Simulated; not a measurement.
# O2Pt2Se, r2SCAN: a self-consistent calculation at fixed positions

Program: an electronic-structure code (development build), plane waves with its own PAW datasets. The cell is a known structure type with other elements put in, at an estimated volume. It was generated, and needn't be a real material.

## Input

Lengths are in Å, energies in eV and positions fractional. Keys for the starting density, mixing and convergence are left out.

```yaml
crystal:
  lattice:
    - [3.552397, 0.0, 0.0]
    - [-1.776199, 3.076468, 0.0]
    - [0.0, 0.0, 6.316935]
  atoms:
    - { symbol: O, position: [0.3333, 0.6667, 0.62] }
    - { symbol: O, position: [0.6667, 0.3333, 0.38] }
    - { symbol: Pt, position: [0.3333, 0.6667, 0.29] }
    - { symbol: Pt, position: [0.6667, 0.3333, 0.71] }
    - { symbol: Se, position: [0.0, 0.0, 0.0] }
kpoints:
  mp_grid: { grid: [6, 6, 3], shift: [0.0, 0.0, 0.0] }
magnetization:
  spin_polarized: false
scf:
  occupations: { method: fermi_dirac }
  lower_state_search: "off"
hamiltonian:
  pseudopotentials: { kind: paw }
  xc: r2scan
basis:
  ecutwfc: 500
```

## Result

- Free energy: -31682.5654 eV per cell, -6336.5131 eV per atom (its zero depends on the PAW datasets)
- Energy extrapolated to zero smearing: -31682.5103 eV per cell
- Valence electrons: 64
- k-points at the start of the run: 34
- Spin: not polarised

Electrons near each atom are the smooth valence density's integral over a sphere (radii in Å: O 0.95, Pt 1.40, Se 1.40). The spheres may overlap, only waves up to 11 Å⁻¹ are summed, and the values aren't ionic charges.

| Atom | Electrons |
|---|---|
| O 1 | 5.65 |
| O 2 | 5.65 |
| Pt 3 | 17.00 |
| Pt 4 | 17.00 |
| Se 5 | 14.96 |

Long-wave Fourier components of the smooth valence density, as its integral over the cell times exp(-iG·r), in electrons:

| h k l | d, Å | Re | Im |
|---|---|---|---|
| 0 0 1 | 6.317 | -1.55 | 0.00 |
| 0 0 2 | 3.159 | -8.13 | 0.00 |
| 0 1 0 | 3.076 | -4.50 | 0.00 |
| 1 0 0 | 3.076 | -4.50 | 0.00 |
| 1 -1 0 | 3.076 | -4.52 | 0.00 |
| 1 0 1 | 2.766 | 3.83 | 0.00 |
| 1 0 -1 | 2.766 | 27.5 | 0.00 |
| 0 1 1 | 2.766 | 27.5 | 0.00 |
| 0 1 -1 | 2.766 | 3.83 | 0.00 |
| 1 -1 1 | 2.766 | 27.5 | 0.00 |
| 1 -1 -1 | 2.766 | 3.84 | 0.00 |
| 0 1 2 | 2.204 | 14.5 | 0.00 |
| 0 1 -2 | 2.204 | 15.3 | 0.00 |
| 1 0 2 | 2.204 | 15.3 | 0.00 |

This state isn't known to be the ground state.
